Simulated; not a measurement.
# CdPtC6N6, PBE: a self-consistent calculation at fixed positions

Program: an electronic-structure code (development build), plane waves with its own PAW datasets. The cell matches entry 4100921 of the Crystallography Open Database, at 0.961 times its volume per atom.

## Input

Lengths are in Å, energies in eV and positions fractional. Keys for the starting density, mixing and convergence are left out.

```yaml
crystal:
  lattice:
    - [0.0, 5.40083477, 5.40083477]
    - [5.40083477, 0.0, 5.40083477]
    - [5.40083477, 5.40083477, 0.0]
  atoms:
    - { symbol: Cd, position: [0.5, 0.5, 0.5] }
    - { symbol: Pt, position: [0.0, 0.0, 0.0] }
    - { symbol: C, position: [0.1855, 0.1855, 0.8145] }
    - { symbol: C, position: [0.8145, 0.8145, 0.1855] }
    - { symbol: C, position: [0.8145, 0.1855, 0.1855] }
    - { symbol: C, position: [0.1855, 0.8145, 0.8145] }
    - { symbol: C, position: [0.1855, 0.8145, 0.1855] }
    - { symbol: C, position: [0.8145, 0.1855, 0.8145] }
    - { symbol: "N", position: [0.2858, 0.2858, 0.7142] }
    - { symbol: "N", position: [0.7142, 0.7142, 0.2858] }
    - { symbol: "N", position: [0.7142, 0.2858, 0.2858] }
    - { symbol: "N", position: [0.2858, 0.7142, 0.7142] }
    - { symbol: "N", position: [0.2858, 0.7142, 0.2858] }
    - { symbol: "N", position: [0.7142, 0.2858, 0.7142] }
kpoints:
  mp_grid: { grid: [3, 3, 3], shift: [0.0, 0.0, 0.0] }
magnetization:
  spin_polarized: true
scf:
  occupations: { method: cold, width: 0.0218 }
hamiltonian:
  pseudopotentials: { kind: paw }
  xc: pbe
basis:
  ecutwfc: 420
```

## Result

- Free energy: -24580.0292 eV per cell, -1755.7164 eV per atom (its zero depends on the PAW datasets)
- Energy extrapolated to zero smearing: -24580.0292 eV per cell
- Valence electrons: 92
- k-points at the start of the run: 4
- Spin: collinear, with every site's spin moment under 0.01 μB

Electrons near each atom are the smooth valence density's integral over a sphere (radii in Å: Cd 1.40, Pt 1.40, C 1.06, N 1.02). The spheres may overlap, only waves up to 11 Å⁻¹ are summed, and the values aren't ionic charges.

| Atom | Electrons |
|---|---|
| Cd 1 | 18.69 |
| Pt 2 | 17.88 |
| C 3 | 5.01 |
| C 4 | 5.01 |
| C 5 | 5.01 |
| C 6 | 5.01 |
| C 7 | 5.01 |
| C 8 | 5.01 |
| N 9 | 5.52 |
| N 10 | 5.52 |
| N 11 | 5.52 |
| N 12 | 5.52 |
| N 13 | 5.52 |
| N 14 | 5.52 |

Long-wave Fourier components of the smooth valence density, as its integral over the cell times exp(-iG·r), in electrons:

| h k l | d, Å | Re | Im |
|---|---|---|---|
| 0 0 1 | 6.236 | -0.22 | 0.00 |
| 0 1 0 | 6.236 | -0.22 | 0.00 |
| 1 0 0 | 6.236 | -0.22 | 0.00 |
| 1 1 1 | 6.236 | -0.22 | 0.00 |
| 0 1 1 | 5.401 | 50.8 | 0.00 |
| 1 0 1 | 5.401 | 50.8 | 0.00 |
| 1 1 0 | 5.401 | 50.8 | 0.00 |
| 0 1 -1 | 3.819 | 19.7 | 0.00 |
| 1 0 -1 | 3.819 | 19.7 | 0.00 |
| 1 1 2 | 3.819 | 19.7 | 0.00 |
| 1 2 1 | 3.819 | 19.7 | 0.00 |
| 1 -1 0 | 3.819 | 19.7 | 0.00 |
| 2 1 1 | 3.819 | 19.7 | 0.00 |
| 0 1 2 | 3.257 | -2.06 | 0.00 |

This state isn't known to be the ground state.
